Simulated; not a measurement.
# Si2Pt2Yb, r2SCAN: a self-consistent calculation at fixed positions

Program: an electronic-structure code (development build), plane waves with its own PAW datasets. The cell is a known structure type with other elements put in, then strained and with its atoms displaced. It was generated, and needn't be a real material.

## Input

Lengths are in Å, energies in eV and positions fractional. Keys for the starting density, mixing and convergence are left out.

```yaml
crystal:
  lattice:
    - [-0.004294, 4.192258, 0.011388]
    - [4.179909, -0.004294, -0.009992]
    - [2.099296, 2.080889, -4.82212]
  atoms:
    - { symbol: Si, position: [0.325781, 0.276131, 0.36049] }
    - { symbol: Si, position: [0.657536, 0.626879, 0.734372] }
    - { symbol: Pt, position: [0.754727, 0.295863, 0.55474] }
    - { symbol: Pt, position: [0.234832, 0.659952, 0.54279] }
    - { symbol: Yb, position: [0.029046, 0.001435, 0.979416] }
kpoints:
  mp_grid: { grid: [5, 5, 4], shift: [0.0, 0.0, 0.0] }
magnetization:
  spin_polarized: false
scf:
  occupations: { method: fermi_dirac }
  lower_state_search: standard
hamiltonian:
  pseudopotentials: { kind: paw }
  xc: r2scan
basis:
  ecutwfc: 500
```

## Result

- Free energy: -40158.8393 eV per cell, -8031.7679 eV per atom (its zero depends on the PAW datasets)
- Energy extrapolated to zero smearing: -40158.7747 eV per cell
- Valence electrons: 68
- k-points at the start of the run: 51
- Spin: not polarised

Electrons near each atom are the smooth valence density's integral over a sphere (radii in Å: Si 1.40, Pt 1.40, Yb 1.40). The spheres may overlap, only waves up to 11 Å⁻¹ are summed, and the values aren't ionic charges.

| Atom | Electrons |
|---|---|
| Si 1 | 4.27 |
| Si 2 | 4.88 |
| Pt 3 | 17.89 |
| Pt 4 | 17.82 |
| Yb 5 | 22.09 |

Long-wave Fourier components of the smooth valence density, as its integral over the cell times exp(-iG·r), in electrons:

| h k l | d, Å | Re | Im |
|---|---|---|---|
| 0 0 1 | 4.823 | -9.68 | 12.0 |
| 1 0 0 | 3.852 | 18.1 | -3.45 |
| 0 1 1 | 3.842 | 27.7 | 0.26 |
| 1 0 1 | 3.837 | 13.9 | 0.30 |
| 0 1 0 | 3.829 | 6.21 | -2.19 |
| 1 -1 0 | 2.963 | -1.95 | -1.26 |
| 1 1 1 | 2.957 | -0.10 | 1.67 |
| 1 0 -1 | 2.558 | 14.7 | -4.31 |
| 0 1 2 | 2.554 | 7.54 | 7.44 |
| 1 0 2 | 2.545 | 17.8 | -0.84 |
| 0 1 -1 | 2.543 | 21.8 | 1.63 |
| 1 -1 -1 | 2.533 | 30.0 | -1.03 |
| 1 1 0 | 2.521 | 29.5 | -0.34 |
| 1 1 2 | 2.520 | 28.1 | -5.50 |

This state isn't known to be the ground state.
